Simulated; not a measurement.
# Ag2S6Ta2, r2SCAN: a self-consistent calculation at fixed positions

Program: an electronic-structure code (development build), plane waves with its own PAW datasets. The cell is strained, with displaced atoms. It was generated, and needn't be a real material.

## Input

Lengths are in Å, energies in eV and positions fractional. Keys for the starting density, mixing and convergence are left out.

```yaml
crystal:
  lattice:
    - [3.418901, -0.038569, 0.019289]
    - [1.78978, -7.084406, -0.125115]
    - [-0.044279, -0.148526, -7.66294]
  atoms:
    - { symbol: Ag, position: [0.948966, 0.000942, 0.745419] }
    - { symbol: Ag, position: [0.984471, 0.996401, 0.249339] }
    - { symbol: S, position: [0.888621, 0.21267, 0.00582] }
    - { symbol: S, position: [0.092632, 0.803323, 0.556995] }
    - { symbol: S, position: [0.625599, 0.650776, 0.814716] }
    - { symbol: S, position: [0.308992, 0.329511, 0.323138] }
    - { symbol: Ta, position: [0.211975, 0.493428, 0.027197] }
    - { symbol: Ta, position: [0.751439, 0.527714, 0.510138] }
    - { symbol: S, position: [0.673523, 0.654429, 0.179127] }
    - { symbol: S, position: [0.32363, 0.317239, 0.709838] }
kpoints:
  mp_grid: { grid: [5, 3, 3], shift: [0.0, 0.5, 0.0] }
magnetization:
  spin_polarized: false
scf:
  occupations: { method: fermi_dirac, width: 0.012 }
  lower_state_search: "off"
hamiltonian:
  pseudopotentials: { kind: paw }
  xc: r2scan
basis:
  ecutwfc: 500
```

## Result

- Free energy: -40536.6791 eV per cell, -4053.6679 eV per atom (its zero depends on the PAW datasets)
- Energy extrapolated to zero smearing: -40536.6787 eV per cell
- Valence electrons: 100
- k-points at the start of the run: 23
- Spin: not polarised

Electrons near each atom are the smooth valence density's integral over a sphere (radii in Å: Ag 1.40, S 1.32, Ta 1.40). The spheres may overlap, only waves up to 11 Å⁻¹ are summed, and the values aren't ionic charges.

| Atom | Electrons |
|---|---|
| Ag 1 | 18.34 |
| Ag 2 | 18.00 |
| S 3 | 5.47 |
| S 4 | 5.75 |
| S 5 | 5.48 |
| S 6 | 5.41 |
| Ta 7 | 11.27 |
| Ta 8 | 10.97 |
| S 9 | 5.62 |
| S 10 | 5.32 |

Long-wave Fourier components of the smooth valence density, as its integral over the cell times exp(-iG·r), in electrons:

| h k l | d, Å | Re | Im |
|---|---|---|---|
| 0 0 1 | 7.658 | 0.47 | 0.88 |
| 0 1 0 | 7.060 | 5.11 | 0.80 |
| 0 1 1 | 5.294 | -2.55 | -3.20 |
| 0 1 -1 | 5.094 | -0.53 | -6.16 |
| 0 0 2 | 3.829 | -17.1 | -6.46 |
| 0 2 0 | 3.530 | 31.0 | -1.86 |
| 0 1 2 | 3.422 | -32.9 | 1.97 |
| 1 1 0 | 3.340 | 22.0 | 4.67 |
| 0 1 -2 | 3.313 | -37.6 | -0.47 |
| 1 0 0 | 3.305 | 26.9 | 5.35 |
| 0 2 1 | 3.254 | 0.38 | -5.96 |
| 0 2 -1 | 3.160 | -0.56 | -2.04 |
| 1 1 -1 | 3.064 | 1.14 | 4.94 |
| 1 1 1 | 3.058 | -1.72 | 6.90 |

This state isn't known to be the ground state.
